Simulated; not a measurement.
# LuP, PBE with spin-orbit coupling: a self-consistent calculation at fixed positions

Program: an electronic-structure code (development build), plane waves with its own PAW datasets. The cell is a known structure type with other elements put in, then strained and with its atoms displaced. It was generated, and needn't be a real material.

## Input

Lengths are in Å, energies in eV and positions fractional. Keys for the starting density, mixing and convergence are left out.

```yaml
crystal:
  lattice:
    - [-0.007009, 2.751518, 2.773422]
    - [2.745994, -0.003458, 2.76987]
    - [2.729958, 2.731931, 0.012578]
  atoms:
    - { symbol: Lu, position: [0.013497, 0.016823, 0.977944] }
    - { symbol: P, position: [0.494116, 0.505357, 0.501741] }
kpoints:
  mp_grid: { grid: [6, 6, 6], shift: [0.5, 0.5, 0.0] }
magnetization:
  noncollinear: true
  spin_orbit: true
scf:
  occupations: { method: fermi_dirac }
hamiltonian:
  pseudopotentials: { kind: paw_fr }
  xc: pbe
basis:
  ecutwfc: 420
```

## Result

- Free energy: -15508.3878 eV per cell, -7754.1939 eV per atom (its zero depends on the PAW datasets)
- Energy extrapolated to zero smearing: -15508.3852 eV per cell
- Valence electrons: 30
- k-points at the start of the run: 108
- Spin: spinor wavefunctions, with every site's spin moment under 0.01 μB

Electrons near each atom are the smooth valence density's integral over a sphere (radii in Å: Lu 1.40, P 1.39). The spheres may overlap, only waves up to 11 Å⁻¹ are summed, and the values aren't ionic charges.

| Atom | Electrons |
|---|---|
| Lu 1 | 22.94 |
| P 2 | 4.72 |

Long-wave Fourier components of the smooth valence density, as its integral over the cell times exp(-iG·r), in electrons:

| h k l | d, Å | Re | Im |
|---|---|---|---|
| 1 0 0 | 3.187 | 15.6 | -1.59 |
| 0 1 0 | 3.182 | 15.5 | -1.81 |
| 1 1 1 | 3.176 | 15.6 | -0.91 |
| 0 0 1 | 3.157 | 15.4 | 2.48 |
| 1 1 0 | 2.765 | 17.5 | -3.07 |
| 1 0 1 | 2.743 | 17.7 | 0.91 |
| 0 1 1 | 2.741 | 17.7 | 0.46 |
| 2 1 1 | 1.953 | 12.4 | -1.66 |
| 1 2 1 | 1.950 | 12.3 | -1.93 |
| 1 -1 0 | 1.947 | 12.4 | 0.27 |
| 1 0 -1 | 1.944 | 12.1 | -2.68 |
| 0 1 -1 | 1.942 | 12.0 | -2.94 |
| 1 1 2 | 1.931 | 12.2 | 1.04 |
| 2 2 1 | 1.668 | 9.94 | -2.43 |

This state isn't known to be the ground state.
